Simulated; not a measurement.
# KF3Co, PBE +U with spin-orbit coupling: a self-consistent calculation at fixed positions

Program: an electronic-structure code (development build), plane waves with its own PAW datasets. The cell is strained, with displaced atoms. It was generated, and needn't be a real material.

## Input

Lengths are in Å, energies in eV and positions fractional. Keys for the starting density, mixing and convergence are left out.

```yaml
crystal:
  lattice:
    - [4.248161, 0.031339, -0.083083]
    - [0.031339, 4.151918, -0.035709]
    - [-0.083083, -0.035709, 4.025639]
  atoms:
    - { symbol: K, position: [0.002776, 0.004364, 0.004119] }
    - { symbol: F, position: [0.000262, 0.498545, 0.499242] }
    - { symbol: F, position: [0.495927, 0.998061, 0.500819] }
    - { symbol: F, position: [0.489895, 0.50445, 0.999549] }
    - { symbol: Co, position: [0.502932, 0.503425, 0.493584], spin: 3, spin_axis: [-0.02063, -0.00887, 0.99975] }
kpoints:
  mp_grid: { grid: [4, 4, 5], shift: [0.0, 0.0, 0.5] }
magnetization:
  noncollinear: true
  spin_orbit: true
scf:
  occupations: { method: fermi_dirac }
hamiltonian:
  pseudopotentials: { kind: paw_fr }
  xc: pbe
  hubbard:
    sites: [{ species: Co, l: d, u_eff: 3.27 }]
    projectors: all-electron-ortho-atomic
basis:
  ecutwfc: 420
```

## Result

- Free energy: -9091.4389 eV per cell, -1818.2878 eV per atom (its zero depends on the PAW datasets)
- Energy extrapolated to zero smearing: -9091.4389 eV per cell
- Valence electrons: 47
- k-points at the start of the run: 80
- Spin: spinor wavefunctions
- Total spin moment of the cell: about (0.7, -0.9, 2.8) μB

Electrons near each atom are the smooth valence density's integral over a sphere (radii in Å: K 1.40, F 0.96, Co 1.39). The spheres may overlap, only waves up to 11 Å⁻¹ are summed, and the values aren't ionic charges. The spin moments are the program's own, under a smooth weight round each atom that overlaps its neighbours', so an atom can show some of a neighbour's spin and they needn't add up to the total.

| Atom | Electrons | Spin moment (x, y, z), μB |
|---|---|---|
| K 1 | 7.82 | 0.00, 0.00, 0.00 |
| F 2 | 6.71 | 0.04, -0.05, 0.15 |
| F 3 | 6.72 | 0.05, -0.06, 0.18 |
| F 4 | 6.73 | 0.06, -0.07, 0.22 |
| Co 5 | 16.29 | 0.66, -0.78, 2.47 |

Eigenvalues of the Hubbard occupation matrices (spin and orbital together):

- Co 5 3d: 0.04 0.08 0.10 1.00 1.00 1.00 1.00 1.00 1.00 1.00

Long-wave Fourier components of the smooth valence density, as its integral over the cell times exp(-iG·r), in electrons:

| h k l | d, Å | Re | Im |
|---|---|---|---|
| 1 0 0 | 4.245 | -13.9 | -0.43 |
| 0 1 0 | 4.151 | -13.9 | 0.32 |
| 0 0 1 | 4.023 | -13.8 | -0.70 |
| 1 1 0 | 2.990 | 11.8 | -0.78 |
| 1 0 -1 | 2.980 | 11.8 | -0.82 |
| 1 -1 0 | 2.947 | 11.8 | 0.57 |
| 0 1 -1 | 2.914 | 11.7 | -0.67 |
| 0 1 1 | 2.865 | 11.5 | 0.14 |
| 1 0 1 | 2.863 | 11.6 | -0.21 |
| 1 1 -1 | 2.447 | 7.47 | 1.20 |
| 1 -1 -1 | 2.395 | 7.20 | 0.99 |
| 1 -1 1 | 2.360 | 7.02 | -0.08 |
| 1 1 1 | 2.354 | 7.02 | 0.11 |
| 2 0 0 | 2.123 | 26.0 | 0.25 |

This state isn't known to be the ground state.
